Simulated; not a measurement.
# NaBiCs2Cl6, PBE with spin-orbit coupling: a self-consistent calculation at fixed positions

Program: an electronic-structure code (development build), plane waves with its own PAW datasets. The cell matches entry 4002957 of the Crystallography Open Database, at 0.976 times its volume per atom.

## Input

Lengths are in Å, energies in eV and positions fractional. Keys for the starting density, mixing and convergence are left out.

```yaml
crystal:
  lattice:
    - [0.0, 5.377881, 5.377881]
    - [5.377881, 0.0, 5.377881]
    - [5.377881, 5.377881, 0.0]
  atoms:
    - { symbol: Na, position: [0.0, 0.0, 0.0] }
    - { symbol: Bi, position: [0.5, 0.5, 0.5] }
    - { symbol: Cs, position: [0.25, 0.25, 0.25] }
    - { symbol: Cs, position: [0.75, 0.75, 0.75] }
    - { symbol: Cl, position: [0.7477, 0.2523, 0.2523] }
    - { symbol: Cl, position: [0.2523, 0.7477, 0.2523] }
    - { symbol: Cl, position: [0.2523, 0.7477, 0.7477] }
    - { symbol: Cl, position: [0.7477, 0.2523, 0.7477] }
    - { symbol: Cl, position: [0.2523, 0.2523, 0.7477] }
    - { symbol: Cl, position: [0.7477, 0.7477, 0.2523] }
kpoints:
  mp_grid: { grid: [3, 3, 3], shift: [0.0, 0.0, 0.0] }
magnetization:
  noncollinear: true
  spin_orbit: true
scf:
  occupations: { method: fermi_dirac }
hamiltonian:
  pseudopotentials: { kind: paw_fr }
  xc: pbe
total_charge: -1
basis:
  ecutwfc: 420
```

## Result

- Free energy: -31761.4268 eV per cell, -3176.1427 eV per atom (its zero depends on the PAW datasets)
- Energy extrapolated to zero smearing: -31761.3701 eV per cell
- Valence electrons: 85
- k-points at the start of the run: 4
- Spin: spinor wavefunctions, with every site's spin moment under 0.01 μB

Electrons near each atom are the smooth valence density's integral over a sphere (radii in Å: Na 1.40, Bi 1.40, Cs 1.40, Cl 1.28). The spheres may overlap, only waves up to 11 Å⁻¹ are summed, and the values aren't ionic charges.

| Atom | Electrons |
|---|---|
| Na 1 | 8.37 |
| Bi 2 | 12.90 |
| Cs 3 | 6.69 |
| Cs 4 | 6.69 |
| Cl 5 | 6.26 |
| Cl 6 | 6.26 |
| Cl 7 | 6.26 |
| Cl 8 | 6.26 |
| Cl 9 | 6.26 |
| Cl 10 | 6.26 |

Long-wave Fourier components of the smooth valence density, as its integral over the cell times exp(-iG·r), in electrons:

| h k l | d, Å | Re | Im |
|---|---|---|---|
| 0 0 1 | 6.210 | -4.89 | 0.00 |
| 0 1 0 | 6.210 | -4.89 | 0.00 |
| 1 0 0 | 6.210 | -4.89 | 0.00 |
| 1 1 1 | 6.210 | -4.89 | 0.00 |
| 0 1 1 | 5.378 | 19.2 | 0.00 |
| 1 0 1 | 5.378 | 19.2 | 0.00 |
| 1 1 0 | 5.378 | 19.2 | 0.00 |
| 0 1 -1 | 3.803 | 16.4 | 0.00 |
| 1 0 -1 | 3.803 | 16.4 | 0.00 |
| 1 1 2 | 3.803 | 16.4 | 0.00 |
| 1 2 1 | 3.803 | 16.4 | 0.00 |
| 1 -1 0 | 3.803 | 16.4 | 0.00 |
| 2 1 1 | 3.803 | 16.4 | 0.00 |
| 0 1 2 | 3.243 | -1.59 | 0.00 |

This state isn't known to be the ground state.
